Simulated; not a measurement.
# S4MnIn2, r2SCAN: a self-consistent calculation at fixed positions

Program: an electronic-structure code (development build), plane waves with its own PAW datasets. The cell is a known structure type with other elements put in, at an estimated volume. It was generated, and needn't be a real material.

## Input

Lengths are in Å, energies in eV and positions fractional. Keys for the starting density, mixing and convergence are left out.

```yaml
crystal:
  lattice:
    - [3.79383249, 0.0, 0.0]
    - [-1.89691624, 3.28555756, 0.0]
    - [-1.89691624, 1.09518552, 12.17310926]
  atoms:
    - { symbol: S, position: [0.459, 0.541, 0.377] }
    - { symbol: S, position: [0.294, 0.706, 0.882] }
    - { symbol: S, position: [0.872, 0.128, 0.616] }
    - { symbol: S, position: [0.04, 0.96, 0.12] }
    - { symbol: Mn, position: [0.396, 0.604, 0.188] }
    - { symbol: In, position: [0.166, 0.834, 0.498] }
    - { symbol: In, position: [0.937, 0.063, 0.811] }
kpoints:
  mp_grid: { grid: [6, 6, 2], shift: [0.0, 0.0, 0.0] }
magnetization:
  spin_polarized: true
scf:
  occupations: { method: fermi_dirac }
hamiltonian:
  pseudopotentials: { kind: paw }
  xc: r2scan
basis:
  ecutwfc: 500
```

## Result

- Free energy: -18755.8343 eV per cell, -2679.4049 eV per atom (its zero depends on the PAW datasets)
- Energy extrapolated to zero smearing: -18755.8184 eV per cell
- Valence electrons: 65
- k-points at the start of the run: 26
- Spin: collinear
- Total spin moment of the cell: about 4.7 μB

Electrons near each atom are the smooth valence density's integral over a sphere (radii in Å: S 1.32, Mn 1.40, In 1.40). The spheres may overlap, only waves up to 11 Å⁻¹ are summed, and the values aren't ionic charges. The spin moments are the program's own, from other spheres that don't overlap.

| Atom | Electrons | Spin moment, μB |
|---|---|---|
| S 1 | 5.43 | 0.01 |
| S 2 | 5.55 | 0.01 |
| S 3 | 5.48 | 0.01 |
| S 4 | 5.48 | 0.05 |
| Mn 5 | 14.31 | 3.99 |
| In 6 | 11.40 | 0.01 |
| In 7 | 11.77 | 0.00 |

Long-wave Fourier components of the smooth valence density, as the integral over the cell of the density times exp(-iG·r), in electrons:

| h k l | d, Å | Re | Im |
|---|---|---|---|
| 0 0 1 | 12.173 | -2.20 | -2.43 |
| 0 0 2 | 6.087 | -4.99 | -1.64 |
| 0 0 3 | 4.058 | -28.6 | 0.79 |
| 1 0 0 | 3.272 | 4.27 | -12.8 |
| 1 -1 -1 | 3.272 | 4.27 | 12.8 |
| 0 1 0 | 3.272 | 4.27 | 12.8 |
| 1 0 -1 | 3.234 | 7.06 | -13.7 |
| 0 1 1 | 3.234 | 7.06 | 13.7 |
| 1 -1 0 | 3.234 | 7.06 | 13.7 |
| 0 1 -1 | 3.091 | -11.6 | -16.9 |
| 1 0 1 | 3.091 | -11.6 | 16.9 |
| 1 -1 -2 | 3.091 | -11.6 | -16.9 |
| 0 0 4 | 3.043 | -2.70 | 2.79 |
| 1 0 -2 | 2.996 | 6.54 | -7.10 |

This state isn't known to be the ground state.
